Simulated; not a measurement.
# SnTl2As2S6, a composed functional: a self-consistent calculation at fixed positions

Program: an electronic-structure code (development build), plane waves with its own PAW datasets. The cell is a known structure type with other elements put in, at an estimated volume, with no exact symmetry. It was generated, and needn't be a real material. It carries a charge of -2 e.

## Input

Lengths are in Å, energies in eV and positions fractional. Keys for the starting density, mixing and convergence are left out.

```yaml
crystal:
  lattice:
    - [6.7705612, -0.05883534, -0.1496034]
    - [-3.43623334, 6.10810715, -0.07944757]
    - [-0.1604431, -0.19101696, 7.06496622]
  atoms:
    - { symbol: Sn, position: [0.988134, 0.988418, 0.026538] }
    - { symbol: Tl, position: [0.347631, 0.654946, 0.390599] }
    - { symbol: Tl, position: [0.660312, 0.331093, 0.612064] }
    - { symbol: As, position: [0.33358, 0.653892, 0.915777] }
    - { symbol: As, position: [0.681549, 0.327043, 0.066128] }
    - { symbol: S, position: [0.211694, 0.327409, 0.781382] }
    - { symbol: S, position: [0.665898, 0.883453, 0.784278] }
    - { symbol: S, position: [0.115309, 0.778757, 0.762544] }
    - { symbol: S, position: [0.796719, 0.651505, 0.227024] }
    - { symbol: S, position: [0.328872, 0.118163, 0.233773] }
    - { symbol: S, position: [0.868505, 0.210956, 0.225075] }
kpoints:
  mp_grid: { grid: [3, 3, 3], shift: [0.5, 0.0, 0.5] }
magnetization:
  spin_polarized: false
scf:
  occupations: { method: fermi_dirac }
  lower_state_search: "off"
hamiltonian:
  pseudopotentials: { kind: paw }
  xc: { exchange: { rpw86: 0.19, pbe: 0.81 }, correlation: pbe }
total_charge: -2
basis:
  ecutwfc: 420
```

## Result

- Free energy: -44094.9443 eV per cell, -4008.6313 eV per atom (its zero depends on the PAW datasets)
- Energy extrapolated to zero smearing: -44094.8827 eV per cell
- Valence electrons: 108
- k-points at the start of the run: 14
- Spin: not polarised

Electrons near each atom are the smooth valence density's integral over a sphere (radii in Å: Sn 1.40, Tl 1.40, As 1.40, S 1.32). The spheres may overlap, only waves up to 11 Å⁻¹ are summed, and the values aren't ionic charges.

| Atom | Electrons |
|---|---|
| Sn 1 | 12.44 |
| Tl 2 | 11.18 |
| Tl 3 | 11.20 |
| As 4 | 14.29 |
| As 5 | 14.29 |
| S 6 | 5.41 |
| S 7 | 5.43 |
| S 8 | 5.33 |
| S 9 | 5.41 |
| S 10 | 5.38 |
| S 11 | 5.55 |

Long-wave Fourier components of the smooth valence density, as the integral over the cell of the density times exp(-iG·r), in electrons:

| h k l | d, Å | Re | Im |
|---|---|---|---|
| 0 0 1 | 7.052 | 23.8 | -0.58 |
| 0 1 0 | 6.072 | -8.99 | -0.77 |
| 1 -1 0 | 5.957 | -7.23 | 1.35 |
| 1 0 0 | 5.863 | -7.51 | 1.87 |
| 0 1 -1 | 4.727 | 13.4 | 1.98 |
| 1 0 -1 | 4.660 | 2.75 | 4.73 |
| 1 -1 -1 | 4.583 | 11.5 | 2.80 |
| 1 -1 1 | 4.520 | 0.46 | -0.76 |
| 0 1 1 | 4.485 | 1.73 | -2.80 |
| 1 0 1 | 4.371 | 15.0 | -0.39 |
| 0 0 2 | 3.526 | 5.17 | -1.07 |
| 1 -2 0 | 3.503 | 39.0 | -4.81 |
| 1 1 0 | 3.445 | 39.1 | 2.03 |
| 2 -1 0 | 3.382 | 38.4 | -5.41 |

This state isn't known to be the ground state.
